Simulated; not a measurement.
# Er2Ge4Cu2, PBE: a self-consistent calculation at fixed positions

Program: an electronic-structure code (development build), plane waves with its own PAW datasets. The cell is a known structure type with other elements put in, then strained and with its atoms displaced. It was generated, and needn't be a real material.

## Input

Lengths are in Å, energies in eV and positions fractional. Keys for the starting density, mixing and convergence are left out.

```yaml
crystal:
  lattice:
    - [3.713286, 0.031181, -0.034763]
    - [0.031181, 3.838029, -0.054186]
    - [-0.088162, -0.137421, 9.324141]
  atoms:
    - { symbol: Er, position: [0.227298, 0.245432, 0.237571] }
    - { symbol: Er, position: [0.763801, 0.742292, 0.765754] }
    - { symbol: Ge, position: [0.740906, 0.261314, 0.993758] }
    - { symbol: Ge, position: [0.259425, 0.76656, 0.993781] }
    - { symbol: Ge, position: [0.741866, 0.764672, 0.336825] }
    - { symbol: Ge, position: [0.24898, 0.248399, 0.661692] }
    - { symbol: Cu, position: [0.739397, 0.265628, 0.501998] }
    - { symbol: Cu, position: [0.249421, 0.74592, 0.498891] }
kpoints:
  mp_grid: { grid: [5, 5, 2], shift: [0.0, 0.5, 0.5] }
magnetization:
  spin_polarized: false
scf:
  occupations: { method: fermi_dirac }
  lower_state_search: "off"
hamiltonian:
  pseudopotentials: { kind: paw }
  xc: pbe
basis:
  ecutwfc: 420
```

## Result

- Free energy: -54604.6171 eV per cell, -6825.5771 eV per atom (its zero depends on the PAW datasets)
- Energy extrapolated to zero smearing: -54604.1153 eV per cell
- Valence electrons: 138
- k-points at the start of the run: 25
- Spin: not polarised

Electrons near each atom are the smooth valence density's integral over a sphere (radii in Å: Er 1.40, Ge 1.40, Cu 1.40). The spheres may overlap, only waves up to 11 Å⁻¹ are summed, and the values aren't ionic charges.

| Atom | Electrons |
|---|---|
| Er 1 | 20.21 |
| Er 2 | 20.24 |
| Ge 3 | 13.11 |
| Ge 4 | 13.13 |
| Ge 5 | 13.29 |
| Ge 6 | 13.29 |
| Cu 7 | 18.95 |
| Cu 8 | 18.95 |

Long-wave Fourier components of the smooth valence density, as its integral over the cell times exp(-iG·r), in electrons:

| h k l | d, Å | Re | Im |
|---|---|---|---|
| 0 0 1 | 9.320 | -20.4 | 1.05 |
| 0 0 2 | 4.660 | 10.8 | 2.31 |
| 0 1 0 | 3.836 | -0.83 | 0.00 |
| 1 0 0 | 3.712 | 1.03 | 0.07 |
| 0 1 -1 | 3.584 | 15.4 | 2.36 |
| 0 1 1 | 3.512 | -11.9 | -1.64 |
| 1 0 -1 | 3.471 | 14.1 | 0.90 |
| 1 0 1 | 3.427 | -13.4 | 0.05 |
| 0 0 3 | 3.107 | 1.87 | 3.08 |
| 0 1 -2 | 3.004 | 21.3 | -0.54 |
| 1 0 -2 | 2.930 | 16.4 | 0.45 |
| 0 1 2 | 2.921 | -24.2 | 0.56 |
| 1 0 2 | 2.878 | -26.2 | -0.79 |
| 1 1 0 | 2.690 | 0.82 | -3.19 |

This state isn't known to be the ground state.
